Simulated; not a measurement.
# Yb4Si12, PBE: a self-consistent calculation at fixed positions

Program: an electronic-structure code (development build), plane waves with its own PAW datasets. The cell is a crystal's, with a point defect. It was generated, and needn't be a real material.

## Input

Lengths are in Å, energies in eV and positions fractional. Keys for the starting density, mixing and convergence are left out.

```yaml
crystal:
  lattice:
    - [-0.199394, 7.408153, -0.07838]
    - [7.159469, -0.199394, -0.052367]
    - [3.518982, 3.66267, -5.379298]
  atoms:
    - { symbol: Yb, position: [0.177812, 0.151884, 0.673659] }
    - { symbol: Yb, position: [0.815522, 0.797189, 0.380291] }
    - { symbol: Si, position: [0.783356, 0.256536, 0.442049] }
    - { symbol: Yb, position: [0.257213, 0.768072, 0.492142] }
    - { symbol: Si, position: [0.402334, 0.421865, 0.78017] }
    - { symbol: Si, position: [0.421339, 0.801538, 0.782906] }
    - { symbol: Yb, position: [0.790325, 0.803451, 0.78453] }
    - { symbol: Si, position: [0.795428, 0.409859, 0.762031] }
    - { symbol: Si, position: [0.57039, 0.178181, 0.247268] }
    - { symbol: Si, position: [0.584057, 0.554194, 0.252415] }
    - { symbol: Si, position: [0.179385, 0.56013, 0.231491] }
    - { symbol: Si, position: [0.231739, 0.217118, 0.23914] }
    - { symbol: Si, position: [0.999196, 0.312443, 0.023845] }
    - { symbol: Si, position: [0.314543, 0.99902, 0.031955] }
    - { symbol: Si, position: [0.003367, 0.715966, 0.96058] }
    - { symbol: Si, position: [0.683092, 0.011081, 0.963974] }
kpoints:
  mp_grid: { grid: [3, 3, 4], shift: [0.0, 0.5, 0.0] }
magnetization:
  spin_polarized: false
scf:
  occupations: { method: fermi_dirac }
  lower_state_search: "off"
hamiltonian:
  pseudopotentials: { kind: paw }
  xc: pbe
basis:
  ecutwfc: 420
```

## Result

- Free energy: -62808.2957 eV per cell, -3925.5185 eV per atom (its zero depends on the PAW datasets)
- Energy extrapolated to zero smearing: -62808.1124 eV per cell
- Valence electrons: 144
- k-points at the start of the run: 19
- Spin: not polarised

Electrons near each atom are the smooth valence density's integral over a sphere (radii in Å: Yb 1.40, Si 1.40). The spheres may overlap, only waves up to 11 Å⁻¹ are summed, and the values aren't ionic charges.

| Atom | Electrons |
|---|---|
| Yb 1 | 22.24 |
| Yb 2 | 22.16 |
| Si 3 | 3.09 |
| Yb 4 | 22.24 |
| Si 5 | 3.38 |
| Si 6 | 3.41 |
| Yb 7 | 22.66 |
| Si 8 | 3.32 |
| Si 9 | 3.37 |
| Si 10 | 3.36 |
| Si 11 | 3.33 |
| Si 12 | 3.43 |
| Si 13 | 3.38 |
| Si 14 | 3.41 |
| Si 15 | 3.61 |
| Si 16 | 3.61 |

Long-wave Fourier components of the smooth valence density, as its integral over the cell times exp(-iG·r), in electrons:

| h k l | d, Å | Re | Im |
|---|---|---|---|
| 1 0 1 | 6.136 | 0.09 | 24.3 |
| 1 0 0 | 6.009 | 18.7 | -0.55 |
| 0 1 1 | 5.976 | -2.35 | -7.92 |
| 0 1 0 | 5.890 | 24.4 | 37.9 |
| 0 0 1 | 5.312 | -31.2 | 20.3 |
| 1 -1 0 | 5.289 | 34.5 | -5.51 |
| 1 1 1 | 5.006 | 3.12 | -8.32 |
| 1 -1 1 | 3.756 | -1.34 | 25.9 |
| 1 -1 -1 | 3.740 | 0.41 | -16.9 |
| 2 0 1 | 3.699 | 37.3 | -17.8 |
| 1 1 2 | 3.691 | 3.59 | -11.7 |
| 1 1 0 | 3.597 | -19.3 | 2.56 |
| 0 2 1 | 3.575 | 34.0 | -7.83 |
| 1 0 2 | 3.223 | -39.0 | -18.1 |

This state isn't known to be the ground state.
